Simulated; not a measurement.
# CH4, a composed functional: a self-consistent calculation at fixed positions

Program: an electronic-structure code (development build), plane waves with its own PAW datasets. The system is an isolated atom, molecule or cluster in a periodic box.

## Input

Lengths are in Å, energies in eV and positions fractional. Keys for the starting density, mixing and convergence are left out.

```yaml
crystal:
  lattice:
    - [13.305368, 0.0, 0.0]
    - [0.0, 13.015655, 0.0]
    - [0.0, 0.0, 12.926623]
  atoms:
    - { symbol: C, position: [0.497433004, 0.519720071, 0.508220645] }
    - { symbol: H, position: [0.500644563, 0.557997847, 0.445046417] }
    - { symbol: H, position: [0.495087223, 0.442002153, 0.468338894] }
    - { symbol: H, position: [0.432377939, 0.535843932, 0.550973685] }
    - { symbol: H, position: [0.567622061, 0.531755559, 0.554953583] }
kpoints:
  mp_grid: { grid: [1, 1, 1], shift: [0, 0, 0] }
magnetization:
  spin_polarized: false
scf:
  occupations: { method: gaussian, width: 0.0411 }
hamiltonian:
  pseudopotentials: { kind: paw }
  xc:
    exchange: pbe
    correlation: pbe
    exx: [{ coeff: 0.241, omega: 0.831 }, { coeff: 0.079 }]
basis:
  ecutwfc: 420
```

## Result

- Free energy: -315.1441 eV per cell, -63.0288 eV per atom (its zero depends on the PAW datasets)
- Valence electrons: 8
- k-points at the start of the run: 1
- Spin: not polarised

Electrons near each atom are the smooth valence density's integral over a sphere (radii in Å: C 1.06, H 0.66). The spheres may overlap, only waves up to 11 Å⁻¹ are summed, and the values aren't ionic charges.

| Atom | Electrons |
|---|---|
| C 1 | 4.72 |
| H 2 | 1.07 |
| H 3 | 0.82 |
| H 4 | 0.92 |
| H 5 | 0.83 |

Long-wave Fourier components of the smooth valence density, as its integral over the cell times exp(-iG·r), in electrons:

| h k l | d, Å | Re | Im |
|---|---|---|---|
| 1 0 0 | 13.305 | -7.64 | -0.09 |
| 0 1 0 | 13.016 | -7.59 | 0.88 |
| 0 0 1 | 12.927 | -7.62 | 0.33 |
| 1 1 0 | 9.304 | 7.26 | -0.75 |
| 1 -1 0 | 9.304 | 7.25 | 0.91 |
| 1 0 1 | 9.271 | 7.27 | -0.18 |
| 1 0 -1 | 9.271 | 7.29 | 0.36 |
| 0 1 1 | 9.172 | 7.14 | -1.16 |
| 0 1 -1 | 9.172 | 7.32 | -0.50 |
| 1 1 1 | 7.551 | -6.83 | 0.98 |
| 1 1 -1 | 7.551 | -7.01 | 0.42 |
| 1 -1 1 | 7.551 | -6.98 | -0.59 |
| 1 -1 -1 | 7.551 | -6.83 | -1.14 |
| 2 0 0 | 6.653 | 6.66 | 0.16 |

This state isn't known to be the ground state.
